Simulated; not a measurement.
# LiAlHg2, a composed functional: a self-consistent calculation at fixed positions

Program: an electronic-structure code (development build), plane waves with its own PAW datasets. The cell is a known structure type with other elements put in, then strained and with its atoms displaced. It was generated, and needn't be a real material.

## Input

Lengths are in Å, energies in eV and positions fractional. Keys for the starting density, mixing and convergence are left out.

```yaml
crystal:
  lattice:
    - [0.043409, 3.215959, 3.233962]
    - [3.346137, -0.042477, 3.319848]
    - [3.366094, 3.321802, -0.062434]
  atoms:
    - { symbol: Li, position: [0.768727, 0.753324, 0.765159] }
    - { symbol: Al, position: [0.227218, 0.26137, 0.239442] }
    - { symbol: Hg, position: [0.512779, 0.528914, 0.483272] }
    - { symbol: Hg, position: [0.020899, 0.991481, 0.962223] }
kpoints:
  mp_grid: { grid: [5, 5, 5], shift: [0.0, 0.0, 0.0] }
magnetization:
  spin_polarized: false
scf:
  occupations: { method: fermi_dirac }
  lower_state_search: "off"
hamiltonian:
  pseudopotentials: { kind: paw }
  xc: { exchange: r2scan, correlation: pbe }
basis:
  ecutwfc: 500
```

## Result

- Free energy: -28397.7798 eV per cell, -7099.4450 eV per atom (its zero depends on the PAW datasets)
- Energy extrapolated to zero smearing: -28397.7584 eV per cell
- Valence electrons: 46
- k-points at the start of the run: 63
- Spin: not polarised

Electrons near each atom are the smooth valence density's integral over a sphere (radii in Å: Li 1.40, Al 1.40, Hg 1.40). The spheres may overlap, only waves up to 11 Å⁻¹ are summed, and the values aren't ionic charges.

| Atom | Electrons |
|---|---|
| Li 1 | 2.76 |
| Al 2 | 1.97 |
| Hg 3 | 18.69 |
| Hg 4 | 18.69 |

Long-wave Fourier components of the smooth valence density, as its integral over the cell times exp(-iG·r), in electrons:

| h k l | d, Å | Re | Im |
|---|---|---|---|
| 0 0 1 | 3.895 | -0.05 | 2.96 |
| 0 1 0 | 3.864 | 0.19 | 4.51 |
| 1 1 1 | 3.797 | -0.65 | 3.63 |
| 1 0 0 | 3.732 | 0.31 | 0.34 |
| 0 1 1 | 3.334 | 23.9 | 3.11 |
| 1 1 0 | 3.305 | 23.9 | -4.33 |
| 1 0 1 | 3.287 | 24.3 | 2.04 |
| 0 1 -1 | 2.385 | 20.8 | -4.49 |
| 1 1 2 | 2.364 | 20.3 | 2.76 |
| 1 2 1 | 2.356 | 20.2 | -1.58 |
| 1 0 -1 | 2.338 | 20.0 | -5.30 |
| 1 -1 0 | 2.318 | 20.4 | -0.96 |
| 2 1 1 | 2.280 | 19.8 | -2.49 |
| 0 1 2 | 2.021 | -1.38 | 2.15 |

This state isn't known to be the ground state.
